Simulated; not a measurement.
# BrH2, B3LYP: a self-consistent calculation at fixed positions

Program: an electronic-structure code (development build), plane waves with its own PAW datasets. The system is an isolated atom, molecule or cluster in a periodic box.

## Input

Lengths are in Å, energies in eV and positions fractional. Keys for the starting density, mixing and convergence are left out.

```yaml
crystal:
  lattice:
    - [11.683571, 0.0, 0.0]
    - [0.0, 10.166402, 0.0]
    - [0.0, 0.0, 9.068633]
  atoms:
    - { symbol: Br, position: [0.498236961, 0.498927464, 0.49395438] }
    - { symbol: H, position: [0.383400858, 0.559382862, 0.494030466] }
    - { symbol: H, position: [0.616599142, 0.440617138, 0.50604562] }
kpoints:
  mp_grid: { grid: [1, 1, 1], shift: [0, 0, 0] }
magnetization:
  spin_polarized: false
scf:
  occupations: { method: fermi_dirac, width: 0.0219 }
hamiltonian:
  pseudopotentials: { kind: paw }
  xc: b3lyp
total_charge: 1
basis:
  ecutwfc: 420
```

## Result

- Free energy: -2815.9597 eV per cell, -938.6532 eV per atom (its zero depends on the PAW datasets)
- Valence electrons: 8
- k-points at the start of the run: 1
- Spin: not polarised

Electrons near each atom are the smooth valence density's integral over a sphere (radii in Å: Br 1.40, H 0.66). The spheres may overlap, only waves up to 11 Å⁻¹ are summed, and the values aren't ionic charges.

| Atom | Electrons |
|---|---|
| Br 1 | 6.23 |
| H 2 | 0.50 |
| H 3 | 0.47 |

Long-wave Fourier components of the smooth valence density, as its integral over the cell times exp(-iG·r), in electrons:

| h k l | d, Å | Re | Im |
|---|---|---|---|
| 1 0 0 | 11.684 | -7.36 | -0.08 |
| 0 1 0 | 10.166 | -7.38 | -0.04 |
| 0 0 1 | 9.069 | -7.30 | -0.24 |
| 1 1 0 | 7.669 | 7.00 | 0.11 |
| 1 -1 0 | 7.669 | 6.59 | 0.03 |
| 1 0 1 | 7.164 | 6.68 | 0.30 |
| 1 0 -1 | 7.164 | 6.73 | -0.15 |
| 0 1 1 | 6.767 | 6.75 | 0.26 |
| 0 1 -1 | 6.767 | 6.73 | -0.19 |
| 1 1 1 | 5.856 | -6.37 | -0.31 |
| 1 1 -1 | 5.856 | -6.40 | 0.11 |
| 1 -1 1 | 5.856 | -5.97 | -0.25 |
| 1 -1 -1 | 5.856 | -6.03 | 0.18 |
| 2 0 0 | 5.842 | 5.71 | 0.13 |

This state isn't known to be the ground state.
